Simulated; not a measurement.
# Rh4B2, r2SCAN: a self-consistent calculation at fixed positions

Program: an electronic-structure code (development build), plane waves with its own PAW datasets. The cell is a known structure type with other elements put in, then strained and with its atoms displaced. It was generated, and needn't be a real material.

## Input

Lengths are in Å, energies in eV and positions fractional. Keys for the starting density, mixing and convergence are left out.

```yaml
crystal:
  lattice:
    - [-2.654409, 2.639314, 2.226164]
    - [2.649573, -2.644054, 2.226049]
    - [2.640614, 2.630258, -2.231735]
  atoms:
    - { symbol: Rh, position: [0.427007, 0.416749, 0.331593] }
    - { symbol: Rh, position: [0.574907, 0.920349, 0.003083] }
    - { symbol: Rh, position: [0.09222, 0.071922, 0.667626] }
    - { symbol: Rh, position: [0.906589, 0.573579, 0.978872] }
    - { symbol: B, position: [0.004015, 0.505486, 0.503912] }
    - { symbol: B, position: [0.479881, 0.997885, 0.492287] }
kpoints:
  mp_grid: { grid: [5, 5, 5], shift: [0.0, 0.0, 0.0] }
magnetization:
  spin_polarized: false
scf:
  occupations: { method: gaussian, width: 0.0579 }
  lower_state_search: "off"
hamiltonian:
  pseudopotentials: { kind: paw }
  xc: r2scan
basis:
  ecutwfc: 500
```

## Result

- Free energy: -25974.5259 eV per cell, -4329.0877 eV per atom (its zero depends on the PAW datasets)
- Energy extrapolated to zero smearing: -25974.5202 eV per cell
- Valence electrons: 74
- k-points at the start of the run: 63
- Spin: not polarised

Electrons near each atom are the smooth valence density's integral over a sphere (radii in Å: Rh 1.40, B 1.15). The spheres may overlap, only waves up to 11 Å⁻¹ are summed, and the values aren't ionic charges.

| Atom | Electrons |
|---|---|
| Rh 1 | 16.84 |
| Rh 2 | 16.84 |
| Rh 3 | 16.86 |
| Rh 4 | 16.86 |
| B 5 | 3.12 |
| B 6 | 3.13 |

Long-wave Fourier components of the smooth valence density, as the integral over the cell of the density times exp(-iG·r), in electrons:

| h k l | d, Å | Re | Im |
|---|---|---|---|
| 1 -1 0 | 3.743 | 8.02 | -3.15 |
| 0 0 1 | 3.724 | 8.99 | 1.34 |
| 1 0 -1 | 3.410 | -0.78 | -1.60 |
| 0 1 -1 | 3.404 | 0.90 | -0.16 |
| 0 1 0 | 3.403 | 0.19 | -0.04 |
| 1 0 0 | 3.397 | -1.39 | -0.05 |
| 1 -1 -1 | 2.645 | -19.1 | 1.32 |
| 1 -1 1 | 2.635 | -15.5 | 0.15 |
| 1 1 -1 | 2.226 | -29.8 | 0.15 |
| 2 -1 -1 | 2.092 | -0.52 | -21.1 |
| 1 -2 0 | 2.091 | 0.56 | 20.3 |
| 1 -2 1 | 2.088 | -0.05 | 22.2 |
| 1 0 -2 | 2.087 | 1.24 | 19.4 |
| 2 -1 0 | 2.087 | 0.20 | -21.3 |

This state isn't known to be the ground state.
